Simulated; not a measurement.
# NaF6P, PBE: a self-consistent calculation at fixed positions

Program: an electronic-structure code (development build), plane waves with its own PAW datasets. The cell is disordered. It was generated, and needn't be a real material.

## Input

Lengths are in Å, energies in eV and positions fractional. Keys for the starting density, mixing and convergence are left out.

```yaml
crystal:
  lattice:
    - [4.516934, -0.459117, 0.0566]
    - [0.672848, 4.712659, 1.013538]
    - [-0.941451, 0.510422, 5.52938]
  atoms:
    - { symbol: Na, position: [0.146564, 0.581118, 0.051007] }
    - { symbol: F, position: [0.035745, 0.972894, 0.564297] }
    - { symbol: F, position: [0.816138, 0.343674, 0.550443] }
    - { symbol: F, position: [0.677473, 0.728302, 0.314155] }
    - { symbol: F, position: [0.914246, 0.050681, 0.195036] }
    - { symbol: F, position: [0.440948, 0.620157, 0.593346] }
    - { symbol: F, position: [0.51523, 0.035384, 0.449268] }
    - { symbol: P, position: [0.510418, 0.129154, 0.846397] }
kpoints:
  mp_grid: { grid: [4, 4, 4], shift: [0.0, 0.5, 0.5] }
magnetization:
  spin_polarized: false
scf:
  occupations: { method: fermi_dirac }
  lower_state_search: "off"
hamiltonian:
  pseudopotentials: { kind: paw }
  xc: pbe
basis:
  ecutwfc: 420
```

## Result

- Free energy: -7077.2599 eV per cell, -884.6575 eV per atom (its zero depends on the PAW datasets)
- Energy extrapolated to zero smearing: -7077.1517 eV per cell
- Valence electrons: 56
- k-points at the start of the run: 32
- Spin: not polarised

Electrons near each atom are the smooth valence density's integral over a sphere (radii in Å: Na 1.40, F 0.96, P 1.39). The spheres may overlap, only waves up to 11 Å⁻¹ are summed, and the values aren't ionic charges.

| Atom | Electrons |
|---|---|
| Na 1 | 8.07 |
| F 2 | 6.44 |
| F 3 | 6.44 |
| F 4 | 6.46 |
| F 5 | 6.50 |
| F 6 | 6.47 |
| F 7 | 6.47 |
| P 8 | 3.44 |

Long-wave Fourier components of the smooth valence density, as its integral over the cell times exp(-iG·r), in electrons:

| h k l | d, Å | Re | Im |
|---|---|---|---|
| 0 0 1 | 5.334 | -14.9 | -5.74 |
| 0 1 0 | 4.668 | 4.84 | 4.64 |
| 1 0 0 | 4.461 | 1.03 | 5.61 |
| 0 1 1 | 4.133 | -2.25 | -3.32 |
| 1 0 -1 | 3.776 | 2.13 | -5.20 |
| 1 1 0 | 3.382 | 7.33 | 0.90 |
| 1 0 1 | 3.152 | 13.6 | -11.6 |
| 1 -1 -1 | 3.127 | -9.04 | 5.95 |
| 0 1 -1 | 3.108 | -10.5 | 5.43 |
| 1 -1 0 | 3.088 | -1.94 | 8.63 |
| 1 1 1 | 2.945 | -2.08 | 18.9 |
| 1 1 -1 | 2.776 | -7.18 | 6.56 |
| 0 0 2 | 2.667 | 10.6 | -10.7 |
| 0 1 2 | 2.659 | -3.98 | 2.93 |

This state isn't known to be the ground state.
